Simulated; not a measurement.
# Cs4S6, PBE: a self-consistent calculation at fixed positions

Program: an electronic-structure code (development build), plane waves with its own PAW datasets. The cell is a known structure type with other elements put in, at an estimated volume. It was generated, and needn't be a real material.

## Input

Lengths are in Å, energies in eV and positions fractional. Keys for the starting density, mixing and convergence are left out.

```yaml
crystal:
  lattice:
    - [3.919714, 5.578073, 0.0]
    - [3.919714, -5.578073, 0.0]
    - [0.0, 0.0, -8.100579]
  atoms:
    - { symbol: Cs, position: [0.5735, 0.4265, 0.3256] }
    - { symbol: Cs, position: [0.4265, 0.5735, 0.8256] }
    - { symbol: Cs, position: [0.0987, 0.9013, 0.0452] }
    - { symbol: Cs, position: [0.9013, 0.0987, 0.5452] }
    - { symbol: S, position: [0.7895, 0.2105, 0.0] }
    - { symbol: S, position: [0.2105, 0.7895, 0.5] }
    - { symbol: S, position: [0.0644, 0.397, 0.1651] }
    - { symbol: S, position: [0.9356, 0.603, 0.6651] }
    - { symbol: S, position: [0.603, 0.9356, 0.1651] }
    - { symbol: S, position: [0.397, 0.0644, 0.6651] }
kpoints:
  mp_grid: { grid: [3, 3, 3], shift: [0.5, 0.5, 0.0] }
magnetization:
  spin_polarized: false
scf:
  occupations: { method: fermi_dirac, width: 0.0305 }
  lower_state_search: "off"
hamiltonian:
  pseudopotentials: { kind: paw }
  xc: pbe
basis:
  ecutwfc: 420
```

## Result

- Free energy: -28102.8915 eV per cell, -2810.2891 eV per atom (its zero depends on the PAW datasets)
- Energy extrapolated to zero smearing: -28102.8915 eV per cell
- Valence electrons: 72
- k-points at the start of the run: 8
- Spin: not polarised

Electrons near each atom are the smooth valence density's integral over a sphere (radii in Å: Cs 1.40, S 1.32). The spheres may overlap, only waves up to 11 Å⁻¹ are summed, and the values aren't ionic charges.

| Atom | Electrons |
|---|---|
| Cs 1 | 6.69 |
| Cs 2 | 6.69 |
| Cs 3 | 6.70 |
| Cs 4 | 6.70 |
| S 5 | 5.13 |
| S 6 | 5.13 |
| S 7 | 5.18 |
| S 8 | 5.18 |
| S 9 | 5.18 |
| S 10 | 5.18 |

Long-wave Fourier components of the smooth valence density, as its integral over the cell times exp(-iG·r), in electrons:

| h k l | d, Å | Re | Im |
|---|---|---|---|
| 0 1 0 | 6.414 | 2.71 | 0.00 |
| 1 0 0 | 6.414 | 2.71 | 0.00 |
| 1 -1 0 | 5.578 | -6.30 | 0.00 |
| 0 1 1 | 5.029 | -4.38 | -0.57 |
| 0 1 -1 | 5.029 | 4.38 | -0.57 |
| 1 0 1 | 5.029 | 4.38 | 0.57 |
| 1 0 -1 | 5.029 | -4.38 | 0.57 |
| 1 -1 1 | 4.594 | 2.33 | 5.75 |
| 1 -1 -1 | 4.594 | -2.33 | 5.75 |
| 0 0 2 | 4.050 | 2.51 | -11.1 |
| 1 1 0 | 3.920 | 10.7 | 0.00 |
| 0 1 2 | 3.425 | 10.2 | -9.40 |
| 0 1 -2 | 3.425 | 10.2 | 9.40 |
| 1 0 2 | 3.425 | 10.2 | -9.40 |

This state isn't known to be the ground state.
